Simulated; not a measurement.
# K4Zr2, a composed functional: a self-consistent calculation at fixed positions

Program: an electronic-structure code (development build), plane waves with its own PAW datasets. The cell matches entry 2310733 of the Crystallography Open Database, at 0.986 times its volume per atom.

## Input

Lengths are in Å, energies in eV and positions fractional. Keys for the starting density, mixing and convergence are left out.

```yaml
crystal:
  lattice:
    - [3.2846, 5.683353, 0.0]
    - [3.2846, -5.683353, 0.0]
    - [0.0, 0.0, -6.927519]
  atoms:
    - { symbol: K, position: [0.6667, 0.3333, 0.75] }
    - { symbol: K, position: [0.3333, 0.6667, 0.25] }
    - { symbol: Zr, position: [0.3333, 0.6667, 0.75] }
    - { symbol: Zr, position: [0.6667, 0.3333, 0.25] }
    - { symbol: K, position: [0.0, 0.0, 0.0] }
    - { symbol: K, position: [0.0, 0.0, 0.5] }
kpoints:
  mp_grid: { grid: [2, 2, 2], shift: [0, 0, 0] }
magnetization:
  spin_polarized: false
scf:
  occupations: { method: fermi_dirac }
hamiltonian:
  pseudopotentials: { kind: paw }
  xc:
    exchange: pbe
    correlation: pbe
    exx: { coeff: 0.319, omega: 0.308 }
basis:
  ecutwfc: 420
```

## Result

The hybrid ran on the mesh above. Its free energy and density were then corrected to a 3×3×3 mesh, by adding the change that a PBE run showed between the two meshes.

- Free energy: -14519.2753 eV per cell, -2419.8792 eV per atom (its zero depends on the PAW datasets)
- Valence electrons: 60
- k-points at the start of the run: 6
- Spin: not polarised

Electrons near each atom are the smooth valence density's integral over a sphere (radii in Å: K 1.40, Zr 1.40). The spheres may overlap, only waves up to 11 Å⁻¹ are summed, and the values aren't ionic charges.

| Atom | Electrons |
|---|---|
| K 1 | 7.88 |
| K 2 | 7.88 |
| Zr 3 | 9.69 |
| Zr 4 | 9.69 |
| K 5 | 7.85 |
| K 6 | 7.85 |

Long-wave Fourier components of the smooth valence density, as its integral over the cell times exp(-iG·r), in electrons:

| h k l | d, Å | Re | Im |
|---|---|---|---|
| 0 1 0 | 5.688 | -2.28 | 0.00 |
| 1 0 0 | 5.688 | -2.28 | 0.00 |
| 1 -1 0 | 5.683 | -2.29 | 0.00 |
| 0 1 1 | 4.396 | -2.78 | 0.00 |
| 0 1 -1 | 4.396 | 2.78 | 0.00 |
| 1 0 1 | 4.396 | 2.78 | 0.00 |
| 1 0 -1 | 4.396 | -2.78 | 0.00 |
| 1 -1 1 | 4.394 | -2.77 | 0.00 |
| 1 -1 -1 | 4.394 | 2.77 | 0.00 |
| 0 0 2 | 3.464 | -12.6 | 0.00 |
| 1 1 0 | 3.285 | 34.3 | 0.00 |
| 1 -2 0 | 3.282 | 34.2 | 0.00 |
| 2 -1 0 | 3.282 | 34.2 | 0.00 |
| 0 1 2 | 2.958 | 20.6 | 0.00 |

This state isn't known to be the ground state.
